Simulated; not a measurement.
# O4Zr2, PBE: a self-consistent calculation at fixed positions

Program: an electronic-structure code (development build), plane waves with its own PAW datasets. The cell is strained, with displaced atoms. It was generated, and needn't be a real material.

## Input

Lengths are in Å, energies in eV and positions fractional. Keys for the starting density, mixing and convergence are left out.

```yaml
crystal:
  lattice:
    - [3.6398404, -0.00213009, 0.00406083]
    - [-0.00213009, 3.6301948, -0.01271812]
    - [0.00585876, -0.01834905, 5.23603452]
  atoms:
    - { symbol: O, position: [0.99587187, 0.48857121, 0.04020753] }
    - { symbol: O, position: [0.99119151, 0.49937753, 0.54532876] }
    - { symbol: O, position: [0.47933887, 0.98885408, 0.47300632] }
    - { symbol: O, position: [0.52465169, 0.01544009, 0.94630352] }
    - { symbol: Zr, position: [0.99848286, 0.00633774, 0.00307612] }
    - { symbol: Zr, position: [0.51564476, 0.50838182, 0.49788022] }
kpoints:
  mp_grid: { grid: [5, 5, 4], shift: [0.0, 0.0, 0.5] }
magnetization:
  spin_polarized: false
scf:
  occupations: { method: methfessel_paxton, width: 0.014 }
  lower_state_search: "off"
hamiltonian:
  pseudopotentials: { kind: paw }
  xc: pbe
basis:
  ecutwfc: 420
```

## Result

- Free energy: -10638.5025 eV per cell, -1773.0838 eV per atom (its zero depends on the PAW datasets)
- Energy extrapolated to zero smearing: -10638.5025 eV per cell
- Valence electrons: 48
- k-points at the start of the run: 50
- Spin: not polarised

Electrons near each atom are the smooth valence density's integral over a sphere (radii in Å: O 0.95, Zr 1.40). The spheres may overlap, only waves up to 11 Å⁻¹ are summed, and the values aren't ionic charges.

| Atom | Electrons |
|---|---|
| O 1 | 6.01 |
| O 2 | 6.00 |
| O 3 | 6.01 |
| O 4 | 5.99 |
| Zr 5 | 11.85 |
| Zr 6 | 11.90 |

Long-wave Fourier components of the smooth valence density, as its integral over the cell times exp(-iG·r), in electrons:

| h k l | d, Å | Re | Im |
|---|---|---|---|
| 0 0 1 | 5.236 | -0.21 | 0.79 |
| 1 0 0 | 3.640 | 0.13 | 1.32 |
| 0 1 0 | 3.630 | -0.02 | -0.42 |
| 0 1 -1 | 2.993 | 11.5 | -2.14 |
| 1 0 1 | 2.992 | 11.7 | -0.03 |
| 1 0 -1 | 2.986 | 12.4 | 1.20 |
| 0 1 1 | 2.974 | 11.6 | -1.03 |
| 0 0 2 | 2.618 | 24.9 | -0.34 |
| 1 -1 0 | 2.572 | -6.65 | 0.00 |
| 1 1 0 | 2.569 | -6.48 | -1.33 |
| 1 -1 1 | 2.314 | 0.12 | 0.34 |
| 1 1 -1 | 2.309 | 0.69 | 2.77 |
| 1 1 1 | 2.303 | -0.26 | 1.15 |
| 1 -1 -1 | 2.302 | 0.13 | 1.99 |

This state isn't known to be the ground state.
